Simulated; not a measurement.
# Sr2MnO4, PBE +U: a self-consistent calculation at fixed positions

Program: an electronic-structure code (development build), plane waves with its own PAW datasets. The cell is strained, with displaced atoms. It was generated, and needn't be a real material.

## Input

Lengths are in Å, energies in eV and positions fractional. Keys for the starting density, mixing and convergence are left out.

```yaml
crystal:
  lattice:
    - [-0.011565, 3.706404, 1.7e-05]
    - [3.714299, -0.011565, -0.033408]
    - [1.906486, 1.847391, -6.136136]
  atoms:
    - { symbol: Sr, position: [0.355978, 0.346267, 0.271623] }
    - { symbol: Sr, position: [0.638181, 0.67405, 0.692881] }
    - { symbol: Mn, position: [0.005126, 0.984613, 0.993772] }
    - { symbol: O, position: [0.462572, 0.994486, 0.014743] }
    - { symbol: O, position: [0.984609, 0.490143, 0.000754] }
    - { symbol: O, position: [0.151805, 0.150246, 0.679153] }
    - { symbol: O, position: [0.820817, 0.857514, 0.328693] }
kpoints:
  mp_grid: { grid: [5, 5, 3], shift: [0.0, 0.5, 0.0] }
magnetization:
  spin_polarized: true
scf:
  occupations: { method: gaussian, width: 0.1521 }
hamiltonian:
  pseudopotentials: { kind: paw }
  xc: pbe
  hubbard:
    projectors: all-electron-ortho-atomic
    sites: [{ species: Mn, l: d, u_eff: 1.87 }]
basis:
  ecutwfc: 420
```

## Result

- Free energy: -13262.1942 eV per cell, -1894.5992 eV per atom (its zero depends on the PAW datasets)
- Energy extrapolated to zero smearing: -13262.1942 eV per cell
- Valence electrons: 59
- k-points at the start of the run: 38
- Spin: collinear
- Total spin moment of the cell: about 3.0 μB

Electrons near each atom are the smooth valence density's integral over a sphere (radii in Å: Sr 1.40, Mn 1.40, O 0.95). The spheres may overlap, only waves up to 11 Å⁻¹ are summed, and the values aren't ionic charges. The spin moments are the program's own, from other spheres that don't overlap.

| Atom | Electrons | Spin moment, μB |
|---|---|---|
| Sr 1 | 8.27 | 0.01 |
| Sr 2 | 8.25 | 0.00 |
| Mn 3 | 16.10 | 2.29 |
| O 4 | 5.83 | 0.08 |
| O 5 | 5.81 | 0.07 |
| O 6 | 5.67 | 0.02 |
| O 7 | 5.68 | -0.01 |

Eigenvalues of the Hubbard occupation matrices (spin up; spin down):

- Mn 3 3d: 0.44 0.50 0.99 0.99 0.99; 0.18 0.19 0.19 0.32 0.34

Long-wave Fourier components of the smooth valence density, as its integral over the cell times exp(-iG·r), in electrons:

| h k l | d, Å | Re | Im |
|---|---|---|---|
| 0 0 1 | 6.119 | 15.6 | -0.37 |
| 0 1 1 | 3.572 | 7.42 | 0.34 |
| 1 0 1 | 3.547 | 9.88 | -0.72 |
| 1 0 0 | 3.547 | 9.16 | -0.74 |
| 0 1 0 | 3.536 | 11.3 | 1.18 |
| 0 0 2 | 3.059 | 5.57 | -1.64 |
| 0 1 2 | 2.771 | 8.08 | 2.63 |
| 1 0 2 | 2.743 | 8.58 | 2.13 |
| 1 0 -1 | 2.743 | 8.85 | -3.30 |
| 0 1 -1 | 2.722 | 8.95 | -0.58 |
| 1 -1 0 | 2.632 | 17.1 | -0.66 |
| 1 1 1 | 2.615 | 17.1 | 0.42 |
| 1 -1 -1 | 2.429 | -3.78 | -3.33 |
| 1 1 2 | 2.416 | -3.90 | 0.12 |

This state isn't known to be the ground state.
